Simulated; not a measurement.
# O6La2V2, r2SCAN: a self-consistent calculation at fixed positions

Program: an electronic-structure code (development build), plane waves with its own PAW datasets. The cell matches entry 4124856 of the Crystallography Open Database, at 0.966 times its volume per atom.

## Input

Lengths are in Å, energies in eV and positions fractional. Keys for the starting density, mixing and convergence are left out.

```yaml
crystal:
  lattice:
    - [3.86477282, 3.86477282, 0.0]
    - [3.86477282, -3.86477282, 0.0]
    - [0.0, 0.0, 3.86477282]
  atoms:
    - { symbol: O, position: [0.0, 0.5, 0.0], spin: 0.0 }
    - { symbol: O, position: [0.5, 0.0, 0.0], spin: 0.0 }
    - { symbol: O, position: [0.25, 0.75, 0.5], spin: 0.0 }
    - { symbol: O, position: [0.75, 0.25, 0.5], spin: 0.0 }
    - { symbol: O, position: [0.25, 0.25, 0.5], spin: 0.0 }
    - { symbol: O, position: [0.75, 0.75, 0.5], spin: 0.0 }
    - { symbol: La, position: [0.0, 0.0, 0.0], spin: 0.0 }
    - { symbol: La, position: [0.5, 0.5, 0.0], spin: 0.0 }
    - { symbol: V, position: [0.0, 0.5, 0.5], spin: 2.0 }
    - { symbol: V, position: [0.5, 0.0, 0.5], spin: -2.0 }
kpoints:
  mp_grid: { grid: [4, 4, 5], shift: [0.0, 0.0, 0.5] }
magnetization:
  spin_polarized: true
scf:
  occupations: { method: fermi_dirac }
hamiltonian:
  pseudopotentials: { kind: paw }
  xc: r2scan
basis:
  ecutwfc: 500
```

## Result

- Free energy: -21791.7581 eV per cell, -2179.1758 eV per atom (its zero depends on the PAW datasets)
- Energy extrapolated to zero smearing: -21791.6717 eV per cell
- Valence electrons: 84
- k-points at the start of the run: 18
- Spin: collinear
- Total spin moment of the cell: about 0.0 μB

Electrons near each atom are the smooth valence density's integral over a sphere (radii in Å: O 0.95, La 1.40, V 1.40). The spheres may overlap, only waves up to 11 Å⁻¹ are summed, and the values aren't ionic charges. The spin moments are the program's own, from other spheres that don't overlap.

| Atom | Electrons | Spin moment, μB |
|---|---|---|
| O 1 | 5.80 | -0.03 |
| O 2 | 5.80 | 0.03 |
| O 3 | 5.80 | 0.00 |
| O 4 | 5.80 | 0.00 |
| O 5 | 5.80 | 0.00 |
| O 6 | 5.80 | 0.00 |
| La 7 | 8.11 | 0.00 |
| La 8 | 8.11 | 0.00 |
| V 9 | 13.55 | 1.28 |
| V 10 | 13.55 | -1.28 |

Long-wave Fourier components of the smooth valence density, as the integral over the cell of the density times exp(-iG·r), in electrons:

| h k l | d, Å | Re | Im |
|---|---|---|---|
| 1 -1 0 | 3.865 | -18.2 | 0.00 |
| 0 0 1 | 3.865 | -18.3 | 0.00 |
| 1 1 0 | 3.865 | -18.2 | 0.00 |
| 0 2 0 | 2.733 | 13.7 | 0.00 |
| 1 -1 1 | 2.733 | 13.7 | 0.00 |
| 1 -1 -1 | 2.733 | 13.7 | 0.00 |
| 1 1 1 | 2.733 | 13.7 | 0.00 |
| 1 1 -1 | 2.733 | 13.7 | 0.00 |
| 2 0 0 | 2.733 | 13.7 | 0.00 |
| 0 2 1 | 2.231 | 12.4 | 0.00 |
| 0 2 -1 | 2.231 | 12.4 | 0.00 |
| 2 0 1 | 2.231 | 12.4 | 0.00 |
| 2 0 -1 | 2.231 | 12.4 | 0.00 |
| 2 -2 0 | 1.932 | 30.7 | 0.00 |

This state isn't known to be the ground state.
